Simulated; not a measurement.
# P8Pa6, a composed functional: a self-consistent calculation at fixed positions

Program: an electronic-structure code (development build), plane waves with its own PAW datasets. The cell is strained, with displaced atoms. It was generated, and needn't be a real material.

## Input

Lengths are in Å, energies in eV and positions fractional. Keys for the starting density, mixing and convergence are left out.

```yaml
crystal:
  lattice:
    - [-4.279002, 4.272814, 4.221464]
    - [4.210483, -4.081551, 3.961682]
    - [4.402736, 4.205285, -4.030201]
  atoms:
    - { symbol: P, position: [0.142099, 0.19933, 0.167124] }
    - { symbol: P, position: [0.87151, 0.524653, 0.041425] }
    - { symbol: P, position: [0.509156, 0.027364, 0.377491] }
    - { symbol: P, position: [0.020693, 0.832943, 0.457593] }
    - { symbol: P, position: [0.305091, 0.473668, 0.968004] }
    - { symbol: P, position: [0.640731, 0.638644, 0.685641] }
    - { symbol: P, position: [0.951813, 0.264401, 0.486189] }
    - { symbol: P, position: [0.475609, 0.979588, 0.832924] }
    - { symbol: Pa, position: [0.249054, 0.615352, 0.344488] }
    - { symbol: Pa, position: [0.382206, 0.21725, 0.63248] }
    - { symbol: Pa, position: [0.719553, 0.870188, 0.118968] }
    - { symbol: Pa, position: [0.154507, 0.787916, 0.903026] }
    - { symbol: Pa, position: [0.625998, 0.395689, 0.228243] }
    - { symbol: Pa, position: [0.899853, 0.093729, 0.749158] }
kpoints:
  mp_grid: { grid: [3, 3, 3], shift: [0.0, 0.0, 0.0] }
magnetization:
  spin_polarized: false
scf:
  occupations: { method: tetrahedron }
  lower_state_search: "off"
hamiltonian:
  pseudopotentials: { kind: paw }
  xc:
    exchange: { pbe: { weight: 1.0, kappa: 0.756, mu: 0.221 } }
    correlation: pbesol
basis:
  ecutwfc: 420
```

## Result

- Free energy: -88076.8746 eV per cell, -6291.2053 eV per atom (its zero depends on the PAW datasets)
- Valence electrons: 118
- k-points at the start of the run: 14
- Spin: not polarised

Electrons near each atom are the smooth valence density's integral over a sphere (radii in Å: P 1.39, Pa 1.40). The spheres may overlap, only waves up to 11 Å⁻¹ are summed, and the values aren't ionic charges.

| Atom | Electrons |
|---|---|
| P 1 | 4.80 |
| P 2 | 4.77 |
| P 3 | 4.77 |
| P 4 | 4.83 |
| P 5 | 4.80 |
| P 6 | 4.62 |
| P 7 | 4.68 |
| P 8 | 4.89 |
| Pa 9 | 9.85 |
| Pa 10 | 9.86 |
| Pa 11 | 9.77 |
| Pa 12 | 9.71 |
| Pa 13 | 9.71 |
| Pa 14 | 9.80 |

Long-wave Fourier components of the smooth valence density, as the integral over the cell of the density times exp(-iG·r), in electrons:

| h k l | d, Å | Re | Im |
|---|---|---|---|
| 0 0 1 | 6.129 | 4.01 | -2.61 |
| 1 0 0 | 6.023 | -1.33 | -2.79 |
| 1 0 -1 | 5.981 | -1.80 | 0.18 |
| 1 -1 0 | 5.950 | 1.69 | 0.00 |
| 0 1 0 | 5.878 | 4.41 | 0.70 |
| 0 1 -1 | 5.750 | -5.21 | -3.80 |
| 1 -1 -1 | 4.305 | -1.38 | -2.24 |
| 1 -1 1 | 4.234 | 1.62 | 4.26 |
| 1 1 -1 | 4.088 | -3.17 | -0.88 |
| 1 0 1 | 3.526 | 5.89 | 7.75 |
| 0 1 1 | 3.516 | 3.27 | 18.8 |
| 1 0 -2 | 3.501 | -7.91 | -12.1 |
| 2 -1 -1 | 3.489 | -1.14 | 10.2 |
| 2 -1 0 | 3.478 | -3.99 | 16.1 |

This state isn't known to be the ground state.
